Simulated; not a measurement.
# Ga3Mg3Ce3, RPBE: a self-consistent calculation at fixed positions

Program: an electronic-structure code (development build), plane waves with its own PAW datasets. The cell is strained, with displaced atoms. It was generated, and needn't be a real material.

## Input

Lengths are in Å, energies in eV and positions fractional. Keys for the starting density, mixing and convergence are left out.

```yaml
crystal:
  lattice:
    - [3.795233, 6.573125, 0.021479]
    - [-3.847259, 6.603162, 0.008248]
    - [0.007994, 0.01037, 4.619789]
  atoms:
    - { symbol: Ga, position: [0.006245, 3.6e-05, 0.002243] }
    - { symbol: Ga, position: [0.337517, 0.317011, 0.532949] }
    - { symbol: Ga, position: [0.660893, 0.685992, 0.549094] }
    - { symbol: Mg, position: [0.73438, 0.253634, 0.520502] }
    - { symbol: Mg, position: [0.248242, 0.033691, 0.539524] }
    - { symbol: Mg, position: [0.940343, 0.796484, 0.499623] }
    - { symbol: Ce, position: [0.437369, 0.576788, 0.016669] }
    - { symbol: Ce, position: [0.568863, 0.002666, 0.998475] }
    - { symbol: Ce, position: [0.003186, 0.412976, 0.029534] }
kpoints:
  mp_grid: { grid: [3, 3, 4], shift: [0.0, 0.5, 0.5] }
magnetization:
  spin_polarized: false
scf:
  occupations: { method: fermi_dirac }
  lower_state_search: "off"
hamiltonian:
  pseudopotentials: { kind: paw }
  xc: rpbe
basis:
  ecutwfc: 420
```

## Result

- Free energy: -36904.5871 eV per cell, -4100.5097 eV per atom (its zero depends on the PAW datasets)
- Energy extrapolated to zero smearing: -36904.1622 eV per cell
- Valence electrons: 105
- k-points at the start of the run: 18
- Spin: not polarised

Electrons near each atom are the smooth valence density's integral over a sphere (radii in Å: Ga 1.40, Mg 1.40, Ce 1.40). The spheres may overlap, only waves up to 11 Å⁻¹ are summed, and the values aren't ionic charges.

| Atom | Electrons |
|---|---|
| Ga 1 | 11.91 |
| Ga 2 | 12.04 |
| Ga 3 | 12.04 |
| Mg 4 | 8.92 |
| Mg 5 | 8.98 |
| Mg 6 | 8.90 |
| Ce 7 | 9.26 |
| Ce 8 | 9.33 |
| Ce 9 | 9.29 |

Long-wave Fourier components of the smooth valence density, as its integral over the cell times exp(-iG·r), in electrons:

| h k l | d, Å | Re | Im |
|---|---|---|---|
| 0 1 0 | 6.633 | 6.57 | -2.93 |
| 1 0 0 | 6.588 | -1.02 | 2.93 |
| 1 1 0 | 6.588 | -2.61 | -1.08 |
| 0 0 1 | 4.620 | -12.1 | 6.46 |
| 1 -1 0 | 3.821 | 22.4 | -3.92 |
| 1 2 0 | 3.821 | 12.1 | -2.11 |
| 2 1 0 | 3.795 | 10.7 | 5.52 |
| 0 1 -1 | 3.792 | 3.93 | 0.31 |
| 1 0 1 | 3.792 | 8.49 | -6.64 |
| 1 1 1 | 3.791 | 13.0 | -4.79 |
| 0 1 1 | 3.790 | 4.29 | 2.88 |
| 1 1 -1 | 3.774 | 9.07 | -0.36 |
| 1 0 -1 | 3.773 | 8.92 | 0.62 |
| 0 2 0 | 3.317 | 0.38 | 1.79 |

This state isn't known to be the ground state.
